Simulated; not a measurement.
# Ba2As2Zn, r2SCAN: a self-consistent calculation at fixed positions

Program: an electronic-structure code (development build), plane waves with its own PAW datasets. The cell is a known structure type with other elements put in, at an estimated volume. It was generated, and needn't be a real material.

## Input

Lengths are in Å, energies in eV and positions fractional. Keys for the starting density, mixing and convergence are left out.

```yaml
crystal:
  lattice:
    - [4.814137, 0.0, 0.0]
    - [-2.407069, 4.169167, 0.0]
    - [0.0, 0.0, 7.718592]
  atoms:
    - { symbol: Ba, position: [0.3333, 0.6667, 0.36944] }
    - { symbol: Ba, position: [0.6667, 0.3333, 0.63056] }
    - { symbol: As, position: [0.3333, 0.6667, 0.76793] }
    - { symbol: As, position: [0.6667, 0.3333, 0.23207] }
    - { symbol: Zn, position: [0.0, 0.0, 0.0] }
kpoints:
  mp_grid: { grid: [4, 4, 3], shift: [0.0, 0.0, 0.5] }
magnetization:
  spin_polarized: false
scf:
  occupations: { method: gaussian, width: 0.0808 }
  lower_state_search: "off"
hamiltonian:
  pseudopotentials: { kind: paw }
  xc: r2scan
basis:
  ecutwfc: 500
```

## Result

- Free energy: -24984.9166 eV per cell, -4996.9833 eV per atom (its zero depends on the PAW datasets)
- Energy extrapolated to zero smearing: -24984.9166 eV per cell
- Valence electrons: 62
- k-points at the start of the run: 17
- Spin: not polarised

Electrons near each atom are the smooth valence density's integral over a sphere (radii in Å: Ba 1.40, As 1.40, Zn 1.40). The spheres may overlap, only waves up to 11 Å⁻¹ are summed, and the values aren't ionic charges.

| Atom | Electrons |
|---|---|
| Ba 1 | 7.50 |
| Ba 2 | 7.50 |
| As 3 | 14.12 |
| As 4 | 14.12 |
| Zn 5 | 10.64 |

Long-wave Fourier components of the smooth valence density, as the integral over the cell of the density times exp(-iG·r), in electrons:

| h k l | d, Å | Re | Im |
|---|---|---|---|
| 0 0 1 | 7.719 | 3.24 | 0.00 |
| 0 1 0 | 4.169 | -7.95 | 0.00 |
| 1 0 0 | 4.169 | -7.95 | 0.00 |
| 1 -1 0 | 4.169 | -7.97 | 0.00 |
| 0 0 2 | 3.859 | -14.2 | 0.00 |
| 0 1 1 | 3.668 | -2.58 | 0.00 |
| 0 1 -1 | 3.668 | 25.0 | 0.00 |
| 1 0 1 | 3.668 | 25.0 | 0.00 |
| 1 0 -1 | 3.668 | -2.58 | 0.00 |
| 1 -1 1 | 3.668 | -2.57 | 0.00 |
| 1 -1 -1 | 3.668 | 25.0 | 0.00 |
| 0 1 2 | 2.832 | 8.74 | 0.00 |
| 0 1 -2 | 2.832 | 26.5 | 0.00 |
| 1 0 2 | 2.832 | 26.5 | 0.00 |

This state isn't known to be the ground state.
